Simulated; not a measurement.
# O15Be4TeCs3Se2H, PBE: a self-consistent calculation at fixed positions

Program: an electronic-structure code (development build), plane waves with its own PAW datasets. The cell is a stack of two films. It was generated, and needn't be a real material.

## Input

Lengths are in Å, energies in eV and positions fractional. Keys for the starting density, mixing and convergence are left out.

```yaml
crystal:
  lattice:
    - [5.870696, -0.010994, 0.003904]
    - [2.890541, 5.087208, -0.043511]
    - [0.008944, -0.119749, 13.312019]
  atoms:
    - { symbol: O, position: [0.336214, 0.729086, 0.093709] }
    - { symbol: O, position: [0.514946, 0.381807, 0.227834] }
    - { symbol: O, position: [0.323319, 0.217816, 0.084039] }
    - { symbol: O, position: [0.817809, 0.734759, 0.088387] }
    - { symbol: O, position: [0.019475, 0.88129, 0.224617] }
    - { symbol: O, position: [0.500636, 0.887029, 0.223258] }
    - { symbol: O, position: [0.826422, 0.246489, 0.088173] }
    - { symbol: Be, position: [0.166431, 0.567846, 0.05267] }
    - { symbol: Be, position: [0.644272, 0.593012, 0.058069] }
    - { symbol: Be, position: [0.328687, 0.728683, 0.182928] }
    - { symbol: Be, position: [0.165058, 0.062402, 0.050592] }
    - { symbol: Te, position: [0.683939, 0.048806, 0.159823] }
    - { symbol: Cs, position: [0.961412, 0.533129, 0.387081] }
    - { symbol: Cs, position: [0.261797, 0.825411, 0.66523] }
    - { symbol: Cs, position: [0.935709, 0.502805, 0.803692] }
    - { symbol: Se, position: [0.579927, 0.193549, 0.911363] }
    - { symbol: Se, position: [0.614403, 0.158919, 0.552744] }
    - { symbol: O, position: [0.728809, 0.887319, 0.601116] }
    - { symbol: O, position: [0.868397, 0.99645, 0.867016] }
    - { symbol: O, position: [0.470359, 0.460032, 0.855833] }
    - { symbol: O, position: [0.327454, 0.287935, 0.605664] }
    - { symbol: O, position: [0.342354, 0.916155, 0.378935] }
    - { symbol: O, position: [0.578331, 0.132669, 0.40118] }
    - { symbol: O, position: [0.466911, 0.009193, 0.896386] }
    - { symbol: O, position: [0.750168, 0.307238, 0.568848] }
    - { symbol: H, position: [0.468732, 0.990688, 0.386087] }
kpoints:
  mp_grid: { grid: [4, 4, 2], shift: [0.5, 0.5, 0.0] }
magnetization:
  spin_polarized: false
scf:
  occupations: { method: gaussian, width: 0.0224 }
  lower_state_search: "off"
hamiltonian:
  pseudopotentials: { kind: paw }
  xc: pbe
basis:
  ecutwfc: 420
```

## Result

- Free energy: -43814.8414 eV per cell, -1685.1862 eV per atom (its zero depends on the PAW datasets)
- Energy extrapolated to zero smearing: -43814.8370 eV per cell
- Valence electrons: 174
- k-points at the start of the run: 16
- Spin: not polarised

Electrons near each atom are the smooth valence density's integral over a sphere (radii in Å: O 0.95, Be 1.31, Te 1.40, Cs 1.40, Se 1.40, H 0.66). The spheres may overlap, only waves up to 11 Å⁻¹ are summed, and the values aren't ionic charges.

| Atom | Electrons |
|---|---|
| O 1 | 6.07 |
| O 2 | 5.67 |
| O 3 | 5.73 |
| O 4 | 5.85 |
| O 5 | 5.73 |
| O 6 | 5.66 |
| O 7 | 5.73 |
| Be 8 | 2.18 |
| Be 9 | 3.00 |
| Be 10 | 5.89 |
| Be 11 | 2.63 |
| Te 12 | 15.15 |
| Cs 13 | 6.69 |
| Cs 14 | 6.71 |
| Cs 15 | 6.72 |
| Se 16 | 18.59 |
| Se 17 | 19.05 |
| O 18 | 5.94 |
| O 19 | 5.83 |
| O 20 | 5.89 |
| O 21 | 5.82 |
| O 22 | 5.51 |
| O 23 | 5.51 |
| O 24 | 5.95 |
| O 25 | 6.10 |
| H 26 | 1.04 |

Long-wave Fourier components of the smooth valence density, as its integral over the cell times exp(-iG·r), in electrons:

| h k l | d, Å | Re | Im |
|---|---|---|---|
| 0 0 1 | 13.310 | 15.2 | -9.55 |
| 0 0 2 | 6.655 | 8.44 | -19.2 |
| 1 0 0 | 5.109 | -41.2 | 28.4 |
| 0 1 0 | 5.092 | 33.8 | -25.5 |
| 1 1 0 | 5.063 | -0.58 | 44.2 |
| 1 0 1 | 4.786 | -2.42 | 2.00 |
| 0 1 -1 | 4.785 | -10.4 | 11.9 |
| 1 0 -1 | 4.754 | -2.35 | 1.30 |
| 1 1 -1 | 4.744 | 8.62 | 1.71 |
| 0 1 1 | 4.728 | 14.0 | -7.56 |
| 1 1 1 | 4.720 | 0.83 | 5.60 |
| 0 0 3 | 4.437 | -28.4 | 21.7 |
| 0 1 -2 | 4.080 | 0.65 | -14.4 |
| 1 0 2 | 4.072 | -4.34 | 8.58 |

This state isn't known to be the ground state.
